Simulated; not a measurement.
# Bi4O8Ho2Br2, PBE: a self-consistent calculation at fixed positions

Program: an electronic-structure code (development build), plane waves with its own PAW datasets. The cell is a slab in vacuum. It was generated, and needn't be a real material.

## Input

Lengths are in Å, energies in eV and positions fractional. Keys for the starting density, mixing and convergence are left out.

```yaml
crystal:
  lattice:
    - [3.933305, 0.0, 0.0]
    - [-0.473481, -9.308639, 0.0]
    - [0.0, 0.0, 20.645063]
  atoms:
    - { symbol: Bi, position: [0.466577, 0.287212, 0.143638] }
    - { symbol: Bi, position: [0.384581, 0.330867, 0.326018] }
    - { symbol: Bi, position: [0.437871, 0.753398, 0.143049] }
    - { symbol: Bi, position: [0.368447, 0.780963, 0.327587] }
    - { symbol: O, position: [0.949192, 0.171603, 0.137638] }
    - { symbol: O, position: [0.895461, 0.21847, 0.327833] }
    - { symbol: O, position: [0.480303, 0.14659, 0.048326] }
    - { symbol: O, position: [0.429923, 0.193169, 0.232406] }
    - { symbol: O, position: [0.93026, 0.867019, 0.139425] }
    - { symbol: O, position: [0.872274, 0.912426, 0.326004] }
    - { symbol: O, position: [0.453458, 0.864895, 0.045158] }
    - { symbol: O, position: [0.407007, 0.883329, 0.234732] }
    - { symbol: Ho, position: [0.976736, 0.00949, 0.042762] }
    - { symbol: Ho, position: [0.911883, 0.028331, 0.238698] }
    - { symbol: Br, position: [0.950228, 0.503157, 0.046249] }
    - { symbol: Br, position: [0.929547, 0.535808, 0.241898] }
kpoints:
  mp_grid: { grid: [5, 2, 1], shift: [0.5, 0.5, 0.0] }
magnetization:
  spin_polarized: false
scf:
  occupations: { method: fermi_dirac }
  lower_state_search: "off"
hamiltonian:
  pseudopotentials: { kind: paw }
  xc: pbe
basis:
  ecutwfc: 420
```

## Result

- Free energy: -82329.3680 eV per cell, -5145.5855 eV per atom (its zero depends on the PAW datasets)
- Energy extrapolated to zero smearing: -82328.6600 eV per cell
- Valence electrons: 164
- k-points at the start of the run: 5
- Spin: not polarised

Electrons near each atom are the smooth valence density's integral over a sphere (radii in Å: Bi 1.40, O 0.95, Ho 1.40, Br 1.40). The spheres may overlap, only waves up to 11 Å⁻¹ are summed, and the values aren't ionic charges.

| Atom | Electrons |
|---|---|
| Bi 1 | 12.82 |
| Bi 2 | 12.66 |
| Bi 3 | 12.71 |
| Bi 4 | 12.69 |
| O 5 | 5.64 |
| O 6 | 5.58 |
| O 7 | 5.52 |
| O 8 | 5.69 |
| O 9 | 5.66 |
| O 10 | 5.62 |
| O 11 | 5.53 |
| O 12 | 5.69 |
| Ho 13 | 18.84 |
| Ho 14 | 18.99 |
| Br 15 | 5.96 |
| Br 16 | 6.04 |

Long-wave Fourier components of the smooth valence density, as its integral over the cell times exp(-iG·r), in electrons:

| h k l | d, Å | Re | Im |
|---|---|---|---|
| 0 0 1 | 20.645 | 48.0 | -119 |
| 0 0 2 | 10.322 | -36.2 | -32.5 |
| 0 1 0 | 9.309 | 46.2 | -6.68 |
| 0 1 1 | 8.486 | 17.1 | -31.2 |
| 0 1 -1 | 8.486 | 28.2 | 28.4 |
| 0 1 2 | 6.913 | -4.47 | -12.3 |
| 0 1 -2 | 6.913 | -2.35 | 19.0 |
| 0 0 3 | 6.882 | 19.8 | -4.12 |
| 0 1 3 | 5.534 | 9.82 | 1.12 |
| 0 1 -3 | 5.534 | 5.39 | -1.89 |
| 0 0 4 | 5.161 | 3.60 | -38.3 |
| 0 2 0 | 4.654 | -6.47 | 14.2 |
| 0 2 1 | 4.540 | 25.2 | 7.20 |
| 0 2 -1 | 4.540 | 0.59 | -18.8 |

This state isn't known to be the ground state.
